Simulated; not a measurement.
# Ge3O6, a composed functional: a self-consistent calculation at fixed positions

Program: an electronic-structure code (development build), plane waves with its own PAW datasets. The cell matches entry 2300365 of the Crystallography Open Database, at 1.038 times its volume per atom.

## Input

Lengths are in Å, energies in eV and positions fractional. Keys for the starting density, mixing and convergence are left out.

```yaml
crystal:
  lattice:
    - [5.05206045, 0.0, 0.0]
    - [-2.52603023, 4.37521194, 0.0]
    - [0.0, 0.0, 5.72414955]
  atoms:
    - { symbol: Ge, position: [0.45124, 0.0, 0.3333] }
    - { symbol: Ge, position: [0.0, 0.45124, 0.66663] }
    - { symbol: Ge, position: [0.54876, 0.54876, 0.99997] }
    - { symbol: O, position: [0.3974, 0.3022, 0.24285] }
    - { symbol: O, position: [0.6978, 0.0952, 0.57618] }
    - { symbol: O, position: [0.9048, 0.6026, 0.90952] }
    - { symbol: O, position: [0.3022, 0.3974, 0.75715] }
    - { symbol: O, position: [0.0952, 0.6978, 0.42382] }
    - { symbol: O, position: [0.6026, 0.9048, 0.09048] }
kpoints:
  mp_grid: { grid: [4, 4, 3], shift: [0.0, 0.0, 0.5] }
magnetization:
  spin_polarized: false
scf:
  occupations: { method: fermi_dirac }
  lower_state_search: "off"
hamiltonian:
  pseudopotentials: { kind: paw }
  xc: { exchange: { b88: 0.82, pbe: 0.18 }, correlation: vwn5 }
basis:
  ecutwfc: 420
```

## Result

- Free energy: -16475.7580 eV per cell, -1830.6398 eV per atom (its zero depends on the PAW datasets)
- Energy extrapolated to zero smearing: -16475.7580 eV per cell
- Valence electrons: 78
- k-points at the start of the run: 10
- Spin: not polarised

Electrons near each atom are the smooth valence density's integral over a sphere (radii in Å: Ge 1.40, O 0.95). The spheres may overlap, only waves up to 11 Å⁻¹ are summed, and the values aren't ionic charges.

| Atom | Electrons |
|---|---|
| Ge 1 | 14.80 |
| Ge 2 | 14.80 |
| Ge 3 | 14.80 |
| O 4 | 5.84 |
| O 5 | 5.84 |
| O 6 | 5.84 |
| O 7 | 5.84 |
| O 8 | 5.84 |
| O 9 | 5.84 |

Long-wave Fourier components of the smooth valence density, as its integral over the cell times exp(-iG·r), in electrons:

| h k l | d, Å | Re | Im |
|---|---|---|---|
| 0 1 0 | 4.375 | -13.2 | 0.00 |
| 1 0 0 | 4.375 | -13.2 | 0.00 |
| 1 -1 0 | 4.375 | -13.2 | 0.00 |
| 0 1 1 | 3.476 | -7.96 | -13.8 |
| 0 1 -1 | 3.476 | -16.5 | 28.5 |
| 1 0 1 | 3.476 | -16.5 | 28.5 |
| 1 0 -1 | 3.476 | -7.97 | -13.8 |
| 1 -1 1 | 3.476 | 15.9 | 0.00 |
| 1 -1 -1 | 3.476 | 32.9 | -0.01 |
| 1 1 0 | 2.526 | -17.6 | 5.56 |
| 1 -2 0 | 2.526 | -17.6 | 5.56 |
| 2 -1 0 | 2.526 | -17.6 | -5.56 |
| 0 1 2 | 2.395 | -9.84 | 17.0 |
| 0 1 -2 | 2.395 | 4.39 | 7.61 |

This state isn't known to be the ground state.
